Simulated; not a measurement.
# MnNbF6, PBE: a self-consistent calculation at fixed positions

Program: an electronic-structure code (development build), plane waves with its own PAW datasets. The cell matches entry 1507759 of the Crystallography Open Database, at 1.015 times its volume per atom.

## Input

Lengths are in Å, energies in eV and positions fractional. Keys for the starting density, mixing and convergence are left out.

```yaml
crystal:
  lattice:
    - [5.411291, 0.0, 0.0]
    - [-2.705646, 4.686319, 0.0]
    - [0.0, -3.124209, 4.823104]
  atoms:
    - { symbol: Mn, position: [0.5, 0.0, 0.5] }
    - { symbol: Nb, position: [0.0, 0.0, 0.0] }
    - { symbol: F, position: [0.3427, 0.4819, 0.2427] }
    - { symbol: F, position: [0.7608, 0.1035, 0.2427] }
    - { symbol: F, position: [0.1392, 0.9, 0.2427] }
    - { symbol: F, position: [0.6573, 0.5181, 0.7573] }
    - { symbol: F, position: [0.2392, 0.8965, 0.7573] }
    - { symbol: F, position: [0.8608, 0.1, 0.7573] }
kpoints:
  mp_grid: { grid: [4, 5, 4], shift: [0.5, 0.5, 0.0] }
magnetization:
  spin_polarized: false
scf:
  occupations: { method: fermi_dirac, width: 0.1007 }
  lower_state_search: "off"
hamiltonian:
  pseudopotentials: { kind: paw }
  xc: pbe
basis:
  ecutwfc: 420
```

## Result

- Free energy: -13303.9296 eV per cell, -1662.9912 eV per atom (its zero depends on the PAW datasets)
- Energy extrapolated to zero smearing: -13303.8071 eV per cell
- Valence electrons: 70
- k-points at the start of the run: 40
- Spin: not polarised

Electrons near each atom are the smooth valence density's integral over a sphere (radii in Å: Mn 1.40, Nb 1.40, F 0.96). The spheres may overlap, only waves up to 11 Å⁻¹ are summed, and the values aren't ionic charges.

| Atom | Electrons |
|---|---|
| Mn 1 | 14.21 |
| Nb 2 | 11.79 |
| F 3 | 6.72 |
| F 4 | 6.72 |
| F 5 | 6.72 |
| F 6 | 6.72 |
| F 7 | 6.72 |
| F 8 | 6.72 |

Long-wave Fourier components of the smooth valence density, as the integral over the cell of the density times exp(-iG·r), in electrons:

| h k l | d, Å | Re | Im |
|---|---|---|---|
| 0 0 1 | 4.823 | -1.41 | 0.00 |
| 0 1 -1 | 4.458 | -1.26 | 0.00 |
| 1 0 0 | 4.458 | -1.26 | 0.00 |
| 1 -1 0 | 4.458 | -1.26 | 0.00 |
| 0 1 0 | 3.933 | 27.5 | 0.00 |
| 1 0 -1 | 3.933 | 27.5 | 0.00 |
| 1 -1 1 | 3.933 | 27.5 | 0.00 |
| 1 0 1 | 2.864 | 10.0 | 0.00 |
| 1 -1 -1 | 2.864 | 10.0 | 0.00 |
| 0 1 -2 | 2.864 | 10.0 | 0.00 |
| 2 -1 0 | 2.706 | 2.26 | 0.00 |
| 1 1 -1 | 2.706 | 2.26 | 0.00 |
| 1 -2 1 | 2.706 | 2.26 | 0.00 |
| 0 1 1 | 2.462 | -4.85 | 0.00 |

This state isn't known to be the ground state. Spin polarisation was switched off, and a magnetic state may lie much lower.
